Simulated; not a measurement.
# HoIn, r2SCAN: a self-consistent calculation at fixed positions

Program: an electronic-structure code (development build), plane waves with its own PAW datasets. The cell is a known structure type with other elements put in, then strained and with its atoms displaced. It was generated, and needn't be a real material.

## Input

Lengths are in Å, energies in eV and positions fractional. Keys for the starting density, mixing and convergence are left out.

```yaml
crystal:
  lattice:
    - [-0.027856, 2.73697, 2.96956]
    - [3.040693, -0.122457, 3.06416]
    - [3.059948, 2.850827, -0.141713]
  atoms:
    - { symbol: Ho, position: [0.526798, 0.491467, 0.503574] }
    - { symbol: In, position: [0.023104, 0.051216, 0.994957] }
kpoints:
  mp_grid: { grid: [5, 5, 5], shift: [0.0, 0.5, 0.5] }
magnetization:
  spin_polarized: false
scf:
  occupations: { method: methfessel_paxton, width: 0.1382 }
hamiltonian:
  pseudopotentials: { kind: paw }
  xc: r2scan
basis:
  ecutwfc: 500
```

## Result

- Free energy: -16939.4769 eV per cell, -8469.7384 eV per atom (its zero depends on the PAW datasets)
- Energy extrapolated to zero smearing: -16939.4627 eV per cell
- Valence electrons: 34
- k-points at the start of the run: 63
- Spin: not polarised

Electrons near each atom are the smooth valence density's integral over a sphere (radii in Å: Ho 1.40, In 1.40). The spheres may overlap, only waves up to 11 Å⁻¹ are summed, and the values aren't ionic charges.

| Atom | Electrons |
|---|---|
| Ho 1 | 18.96 |
| In 2 | 11.68 |

Long-wave Fourier components of the smooth valence density, as the integral over the cell of the density times exp(-iG·r), in electrons:

| h k l | d, Å | Re | Im |
|---|---|---|---|
| 0 0 1 | 3.566 | -6.36 | 0.62 |
| 0 1 0 | 3.538 | -6.75 | -3.56 |
| 1 0 0 | 3.385 | -6.10 | 1.24 |
| 1 1 1 | 3.345 | -6.83 | -1.53 |
| 1 1 0 | 3.080 | 20.5 | -5.07 |
| 0 1 1 | 3.064 | 21.0 | -1.79 |
| 1 0 1 | 2.849 | 19.9 | -3.26 |
| 1 0 -1 | 2.189 | 15.6 | -2.46 |
| 0 1 -1 | 2.179 | 15.3 | -1.02 |
| 1 2 1 | 2.155 | 14.1 | -4.45 |
| 1 -1 0 | 2.090 | 14.7 | -1.31 |
| 1 1 2 | 2.082 | 14.4 | -3.52 |
| 2 1 1 | 2.013 | 13.1 | -5.48 |
| 1 1 -1 | 1.894 | -5.01 | -1.24 |

This state isn't known to be the ground state. Spin polarisation was switched off, and a magnetic state may lie much lower.
